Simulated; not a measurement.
# GaO4, HSE06: a self-consistent calculation at fixed positions

Program: an electronic-structure code (development build), plane waves with its own PAW datasets. The system is an isolated atom, molecule or cluster in a periodic box.

## Input

Lengths are in Å, energies in eV and positions fractional. Keys for the starting density, mixing and convergence are left out.

```yaml
crystal:
  lattice:
    - [9.375513, 0.0, 0.0]
    - [0.0, 9.375513, 0.0]
    - [0.0, 0.0, 9.375513]
  atoms:
    - { symbol: Ga, position: [0.5, 0.5, 0.5] }
    - { symbol: O, position: [0.606790279, 0.606790279, 0.606790279] }
    - { symbol: O, position: [0.606790279, 0.393209721, 0.393209721] }
    - { symbol: O, position: [0.393209721, 0.606790279, 0.393209721] }
    - { symbol: O, position: [0.393209721, 0.393209721, 0.606790279] }
kpoints:
  mp_grid: { grid: [1, 1, 1], shift: [0, 0, 0] }
magnetization:
  spin_polarized: false
scf:
  occupations: { method: fermi_dirac }
hamiltonian:
  pseudopotentials: { kind: paw }
  xc: hse06
total_charge: 1
basis:
  ecutwfc: 420
```

## Result

- Free energy: -6021.0880 eV per cell, -1204.2176 eV per atom (its zero depends on the PAW datasets)
- Valence electrons: 36
- k-points at the start of the run: 1
- Spin: not polarised

Electrons near each atom are the smooth valence density's integral over a sphere (radii in Å: Ga 1.40, O 0.95). The spheres may overlap, only waves up to 11 Å⁻¹ are summed, and the values aren't ionic charges.

| Atom | Electrons |
|---|---|
| Ga 1 | 14.55 |
| O 2 | 5.24 |
| O 3 | 5.24 |
| O 4 | 5.24 |
| O 5 | 5.24 |

Long-wave Fourier components of the smooth valence density, as its integral over the cell times exp(-iG·r), in electrons:

| h k l | d, Å | Re | Im |
|---|---|---|---|
| 0 0 1 | 9.376 | -29.7 | 0.00 |
| 0 1 0 | 9.376 | -29.7 | 0.00 |
| 1 0 0 | 9.376 | -29.7 | 0.00 |
| 0 1 1 | 6.630 | 24.9 | 0.00 |
| 0 1 -1 | 6.630 | 24.9 | 0.00 |
| 1 0 1 | 6.630 | 24.9 | 0.00 |
| 1 0 -1 | 6.630 | 24.9 | 0.00 |
| 1 1 0 | 6.630 | 24.9 | 0.00 |
| 1 -1 0 | 6.630 | 24.9 | 0.00 |
| 1 1 1 | 5.413 | -21.2 | -5.18 |
| 1 1 -1 | 5.413 | -21.2 | 5.18 |
| 1 -1 1 | 5.413 | -21.2 | 5.18 |
| 1 -1 -1 | 5.413 | -21.2 | -5.18 |
| 0 0 2 | 4.688 | 15.3 | 0.00 |

This state isn't known to be the ground state.
